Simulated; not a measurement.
# Rh3BLu, PBE: a self-consistent calculation at fixed positions

Program: an electronic-structure code (development build), plane waves with its own PAW datasets. The cell is strained, with displaced atoms. It was generated, and needn't be a real material.

## Input

Lengths are in Å, energies in eV and positions fractional. Keys for the starting density, mixing and convergence are left out.

```yaml
crystal:
  lattice:
    - [4.184461, -0.001276, -0.001876]
    - [-0.001276, 4.180817, 0.005564]
    - [-0.001876, 0.005564, 4.19151]
  atoms:
    - { symbol: Rh, position: [0.001953, 0.479538, 0.480532] }
    - { symbol: Rh, position: [0.471374, 0.010735, 0.481509] }
    - { symbol: Rh, position: [0.471974, 0.553786, 0.004211] }
    - { symbol: B, position: [0.47245, 0.484784, 0.490062] }
    - { symbol: Lu, position: [0.97719, 0.027198, 0.014226] }
kpoints:
  mp_grid: { grid: [4, 4, 4], shift: [0.5, 0.0, 0.0] }
magnetization:
  spin_polarized: false
scf:
  occupations: { method: fermi_dirac }
  lower_state_search: "off"
hamiltonian:
  pseudopotentials: { kind: paw }
  xc: pbe
basis:
  ecutwfc: 420
```

## Result

- Free energy: -34100.5376 eV per cell, -6820.1075 eV per atom (its zero depends on the PAW datasets)
- Energy extrapolated to zero smearing: -34100.4807 eV per cell
- Valence electrons: 79
- k-points at the start of the run: 32
- Spin: not polarised

Electrons near each atom are the smooth valence density's integral over a sphere (radii in Å: Rh 1.40, B 1.15, Lu 1.40). The spheres may overlap, only waves up to 11 Å⁻¹ are summed, and the values aren't ionic charges.

| Atom | Electrons |
|---|---|
| Rh 1 | 16.52 |
| Rh 2 | 16.51 |
| Rh 3 | 16.46 |
| B 4 | 3.51 |
| Lu 5 | 23.00 |

Long-wave Fourier components of the smooth valence density, as its integral over the cell times exp(-iG·r), in electrons:

| h k l | d, Å | Re | Im |
|---|---|---|---|
| 0 0 1 | 4.191 | 5.00 | -5.47 |
| 1 0 0 | 4.184 | 5.15 | -2.35 |
| 0 1 0 | 4.181 | 5.44 | -1.83 |
| 0 1 1 | 2.964 | 7.54 | 1.75 |
| 1 0 -1 | 2.963 | 7.58 | 4.07 |
| 1 0 1 | 2.960 | 7.41 | 1.59 |
| 1 -1 0 | 2.958 | 5.99 | 9.48 |
| 1 1 0 | 2.957 | 7.69 | -4.20 |
| 0 1 -1 | 2.956 | 8.39 | 3.94 |
| 1 -1 -1 | 2.420 | 37.0 | 9.13 |
| 1 1 1 | 2.417 | 39.1 | 0.29 |
| 1 1 -1 | 2.415 | 39.6 | -0.55 |
| 1 -1 1 | 2.414 | 37.8 | 10.1 |
| 0 0 2 | 2.096 | 34.5 | 0.72 |

This state isn't known to be the ground state.
